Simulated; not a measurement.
# AgO2Cu, r2SCAN: a self-consistent calculation at fixed positions

Program: an electronic-structure code (development build), plane waves with its own PAW datasets. The cell matches entry 3000420 of the Crystallography Open Database, at 0.990 times its volume per atom.

## Input

Lengths are in Å, energies in eV and positions fractional. Keys for the starting density, mixing and convergence are left out.

```yaml
crystal:
  lattice:
    - [1.51423293, 0.8742402, 6.17498717]
    - [-1.51423293, 0.8742402, 6.17498717]
    - [0.0, -1.74849036, 6.17498717]
  atoms:
    - { symbol: Ag, position: [0.0, 0.0, 0.0] }
    - { symbol: O, position: [0.1112, 0.1112, 0.1112] }
    - { symbol: O, position: [0.8888, 0.8888, 0.8888] }
    - { symbol: Cu, position: [0.5, 0.5, 0.5] }
kpoints:
  mp_grid: { grid: [7, 7, 7], shift: [0.5, 0.5, 0.5] }
magnetization:
  spin_polarized: false
scf:
  occupations: { method: fermi_dirac, width: 0.1066 }
  lower_state_search: "off"
hamiltonian:
  pseudopotentials: { kind: paw }
  xc: r2scan
basis:
  ecutwfc: 500
```

## Result

- Free energy: -15368.8145 eV per cell, -3842.2036 eV per atom (its zero depends on the PAW datasets)
- Energy extrapolated to zero smearing: -15368.7447 eV per cell
- Valence electrons: 50
- k-points at the start of the run: 44
- Spin: not polarised

Electrons near each atom are the smooth valence density's integral over a sphere (radii in Å: Ag 1.40, O 0.95, Cu 1.40). The spheres may overlap, only waves up to 11 Å⁻¹ are summed, and the values aren't ionic charges.

| Atom | Electrons |
|---|---|
| Ag 1 | 18.17 |
| O 2 | 5.63 |
| O 3 | 5.63 |
| Cu 4 | 19.00 |

Long-wave Fourier components of the smooth valence density, as the integral over the cell of the density times exp(-iG·r), in electrons:

| h k l | d, Å | Re | Im |
|---|---|---|---|
| 1 1 1 | 6.175 | -6.20 | 0.00 |
| 2 2 2 | 3.087 | 23.0 | 0.00 |
| 0 1 0 | 2.597 | 3.85 | 0.00 |
| 0 0 1 | 2.597 | 3.85 | 0.00 |
| 1 0 0 | 2.597 | 3.85 | 0.00 |
| 0 1 1 | 2.523 | 25.5 | 0.00 |
| 1 1 0 | 2.523 | 25.5 | 0.00 |
| 1 0 1 | 2.523 | 25.5 | 0.00 |
| 1 2 1 | 2.282 | 15.7 | 0.00 |
| 1 1 2 | 2.282 | 15.7 | 0.00 |
| 2 1 1 | 2.282 | 15.7 | 0.00 |
| 1 2 2 | 2.141 | -8.88 | 0.00 |
| 2 2 1 | 2.141 | -8.88 | 0.00 |
| 2 1 2 | 2.141 | -8.88 | 0.00 |

This state isn't known to be the ground state.
